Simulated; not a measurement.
# HfP, r2SCAN: a self-consistent calculation at fixed positions

Program: an electronic-structure code (development build), plane waves with its own PAW datasets. The cell is a known structure type with other elements put in, then strained and with its atoms displaced. It was generated, and needn't be a real material.

## Input

Lengths are in Å, energies in eV and positions fractional. Keys for the starting density, mixing and convergence are left out.

```yaml
crystal:
  lattice:
    - [-0.009934, 2.665543, 2.67519]
    - [2.683942, -0.0138, 2.679055]
    - [2.677862, 2.663329, -0.00772]
  atoms:
    - { symbol: Hf, position: [0.006076, 0.990486, 0.00919] }
    - { symbol: P, position: [0.494283, 0.508995, 0.504999] }
kpoints:
  mp_grid: { grid: [6, 6, 6], shift: [0.0, 0.5, 0.0] }
magnetization:
  spin_polarized: false
scf:
  occupations: { method: fermi_dirac, width: 0.0203 }
  lower_state_search: "off"
hamiltonian:
  pseudopotentials: { kind: paw }
  xc: r2scan
basis:
  ecutwfc: 500
```

## Result

- Free energy: -16494.8653 eV per cell, -8247.4327 eV per atom (its zero depends on the PAW datasets)
- Energy extrapolated to zero smearing: -16494.8652 eV per cell
- Valence electrons: 31
- k-points at the start of the run: 108
- Spin: not polarised

Electrons near each atom are the smooth valence density's integral over a sphere (radii in Å: Hf 1.40, P 1.39). The spheres may overlap, only waves up to 11 Å⁻¹ are summed, and the values aren't ionic charges.

| Atom | Electrons |
|---|---|
| Hf 1 | 23.90 |
| P 2 | 4.86 |

Long-wave Fourier components of the smooth valence density, as the integral over the cell of the density times exp(-iG·r), in electrons:

| h k l | d, Å | Re | Im |
|---|---|---|---|
| 0 1 0 | 3.103 | 15.7 | 1.19 |
| 1 0 0 | 3.097 | 15.7 | -0.76 |
| 0 0 1 | 3.094 | 15.7 | -0.96 |
| 1 1 1 | 3.082 | 15.7 | -0.53 |
| 0 1 1 | 2.686 | 17.4 | -0.08 |
| 1 1 0 | 2.681 | 17.3 | 0.32 |
| 1 0 1 | 2.671 | 17.2 | -1.52 |
| 1 -1 0 | 1.900 | 11.5 | -1.09 |
| 1 0 -1 | 1.899 | 11.6 | 0.24 |
| 0 1 -1 | 1.896 | 11.5 | 1.32 |
| 1 2 1 | 1.896 | 11.5 | 0.24 |
| 1 1 2 | 1.888 | 11.4 | -1.07 |
| 2 1 1 | 1.888 | 11.4 | -0.84 |
| 1 -1 -1 | 1.621 | 9.22 | -0.34 |

This state isn't known to be the ground state.
